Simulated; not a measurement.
# F6FeSn, PBEsol with spin-orbit coupling: a self-consistent calculation at fixed positions

Program: an electronic-structure code (development build), plane waves with its own PAW datasets. The cell is strained, with displaced atoms. It was generated, and needn't be a real material.

## Input

Lengths are in Å, energies in eV and positions fractional. Keys for the starting density, mixing and convergence are left out.

```yaml
crystal:
  lattice:
    - [5.214257, -0.000404, 7.0e-06]
    - [-2.607479, 4.516687, 0.000157]
    - [-2.607239, 1.505862, 4.639678]
  atoms:
    - { symbol: F, position: [0.410947, 0.014533, 0.259892] }
    - { symbol: F, position: [0.025612, 0.176304, 0.29833] }
    - { symbol: F, position: [0.83725, 0.566411, 0.27434] }
    - { symbol: F, position: [0.587835, 0.019852, 0.733744] }
    - { symbol: F, position: [0.988773, 0.856203, 0.734012] }
    - { symbol: F, position: [0.180474, 0.397835, 0.756923] }
    - { symbol: Fe, position: [0.48303, 0.451241, 0.464119] }
    - { symbol: Sn, position: [0.988379, 0.053606, 0.92211] }
kpoints:
  mp_grid: { grid: [4, 4, 4], shift: [0.0, 0.0, 0.0] }
magnetization:
  noncollinear: true
  spin_orbit: true
scf:
  occupations: { method: methfessel_paxton, width: 0.2178 }
hamiltonian:
  pseudopotentials: { kind: paw_fr }
  xc: pbesol
total_charge: -1
basis:
  ecutwfc: 420
```

## Result

- Free energy: -15189.4042 eV per cell, -1898.6755 eV per atom (its zero depends on the PAW datasets)
- Energy extrapolated to zero smearing: -15189.3930 eV per cell
- Valence electrons: 73
- k-points at the start of the run: 36
- Spin: spinor wavefunctions, with every site's spin moment under 0.01 μB

Electrons near each atom are the smooth valence density's integral over a sphere (radii in Å: F 0.96, Fe 1.40, Sn 1.40). The spheres may overlap, only waves up to 11 Å⁻¹ are summed, and the values aren't ionic charges.

| Atom | Electrons |
|---|---|
| F 1 | 6.67 |
| F 2 | 6.66 |
| F 3 | 6.64 |
| F 4 | 6.81 |
| F 5 | 6.83 |
| F 6 | 7.00 |
| Fe 7 | 15.09 |
| Sn 8 | 14.40 |

Long-wave Fourier components of the smooth valence density, as its integral over the cell times exp(-iG·r), in electrons:

| h k l | d, Å | Re | Im |
|---|---|---|---|
| 0 0 1 | 4.640 | -8.20 | 1.96 |
| 0 1 0 | 4.296 | 5.28 | -10.6 |
| 1 -1 -1 | 4.296 | 6.74 | 2.68 |
| 1 0 0 | 4.295 | 4.58 | -1.61 |
| 0 1 1 | 3.789 | 15.0 | 10.3 |
| 1 -1 0 | 3.788 | 18.8 | 0.30 |
| 1 0 -1 | 3.788 | 16.4 | -5.91 |
| 1 -1 -2 | 2.756 | 18.6 | -10.8 |
| 0 1 -1 | 2.756 | 17.8 | -5.52 |
| 1 0 1 | 2.756 | 17.4 | 6.59 |
| 1 -2 -1 | 2.608 | 3.94 | -4.92 |
| 1 1 0 | 2.607 | 3.99 | 2.18 |
| 2 -1 -1 | 2.607 | 3.65 | -5.72 |
| 0 1 2 | 2.370 | -5.16 | -2.34 |

A later search on this cell and these settings reached a state 278 meV per atom lower, so the state above isn't the ground state.
